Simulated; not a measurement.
# Cu4Zn2Sn2S8, PBE: a self-consistent calculation at fixed positions

Program: an electronic-structure code (development build), plane waves with its own PAW datasets. The cell is a slab in vacuum. It was generated, and needn't be a real material.

## Input

Lengths are in Å, energies in eV and positions fractional. Keys for the starting density, mixing and convergence are left out.

```yaml
crystal:
  lattice:
    - [5.517602, 0.0, 0.0]
    - [2.68196, 6.204503, 0.0]
    - [0.0, 0.0, 21.727966]
  atoms:
    - { symbol: Cu, position: [0.94526, 0.094698, 0.04369] }
    - { symbol: Cu, position: [0.744962, 0.507039, 0.273613] }
    - { symbol: Cu, position: [0.077932, 0.876655, 0.217018] }
    - { symbol: Cu, position: [0.846527, 0.266948, 0.453828] }
    - { symbol: Zn, position: [0.685645, 0.660031, 0.101296] }
    - { symbol: Zn, position: [0.46142, 0.094584, 0.338782] }
    - { symbol: Sn, position: [0.377355, 0.279014, 0.152222] }
    - { symbol: Sn, position: [0.1442, 0.667681, 0.394945] }
    - { symbol: S, position: [0.777116, 0.998834, 0.12252] }
    - { symbol: S, position: [0.556313, 0.403492, 0.36738] }
    - { symbol: S, position: [0.083498, 0.362099, 0.073254] }
    - { symbol: S, position: [0.848318, 0.785861, 0.296754] }
    - { symbol: S, position: [0.338313, 0.769991, 0.011116] }
    - { symbol: S, position: [0.126061, 0.180657, 0.247638] }
    - { symbol: S, position: [0.484778, 0.584254, 0.196658] }
    - { symbol: S, position: [0.284157, 0.007517, 0.416573] }
kpoints:
  mp_grid: { grid: [4, 3, 1], shift: [0.5, 0.0, 0.0] }
magnetization:
  spin_polarized: false
scf:
  occupations: { method: fermi_dirac }
  lower_state_search: "off"
hamiltonian:
  pseudopotentials: { kind: paw }
  xc: pbe
basis:
  ecutwfc: 420
```

## Result

- Free energy: -52405.0995 eV per cell, -3275.3187 eV per atom (its zero depends on the PAW datasets)
- Energy extrapolated to zero smearing: -52404.9295 eV per cell
- Valence electrons: 176
- k-points at the start of the run: 6
- Spin: not polarised

Electrons near each atom are the smooth valence density's integral over a sphere (radii in Å: Cu 1.40, Zn 1.40, Sn 1.40, S 1.32). The spheres may overlap, only waves up to 11 Å⁻¹ are summed, and the values aren't ionic charges.

| Atom | Electrons |
|---|---|
| Cu 1 | 18.45 |
| Cu 2 | 18.73 |
| Cu 3 | 18.50 |
| Cu 4 | 18.07 |
| Zn 5 | 11.04 |
| Zn 6 | 11.33 |
| Sn 7 | 12.35 |
| Sn 8 | 12.17 |
| S 9 | 5.44 |
| S 10 | 5.41 |
| S 11 | 5.41 |
| S 12 | 5.37 |
| S 13 | 5.01 |
| S 14 | 5.27 |
| S 15 | 5.43 |
| S 16 | 5.32 |

Long-wave Fourier components of the smooth valence density, as its integral over the cell times exp(-iG·r), in electrons:

| h k l | d, Å | Re | Im |
|---|---|---|---|
| 0 0 1 | 21.728 | 8.22 | -116 |
| 0 0 2 | 10.864 | -9.52 | -2.63 |
| 0 0 3 | 7.243 | 4.52 | -29.5 |
| 0 1 0 | 6.205 | 5.11 | -11.4 |
| 0 1 1 | 5.966 | 14.2 | 10.5 |
| 0 1 -1 | 5.966 | 11.7 | 6.21 |
| 0 0 4 | 5.432 | 6.00 | -0.18 |
| 0 1 2 | 5.388 | 13.7 | -29.5 |
| 0 1 -2 | 5.388 | 9.53 | -13.7 |
| 1 0 0 | 5.065 | 23.5 | 14.5 |
| 1 1 0 | 5.018 | 30.6 | -19.1 |
| 1 0 1 | 4.933 | 11.6 | -10.1 |
| 1 0 -1 | 4.933 | -2.63 | 6.25 |
| 1 1 1 | 4.890 | -5.63 | -11.7 |

This state isn't known to be the ground state.
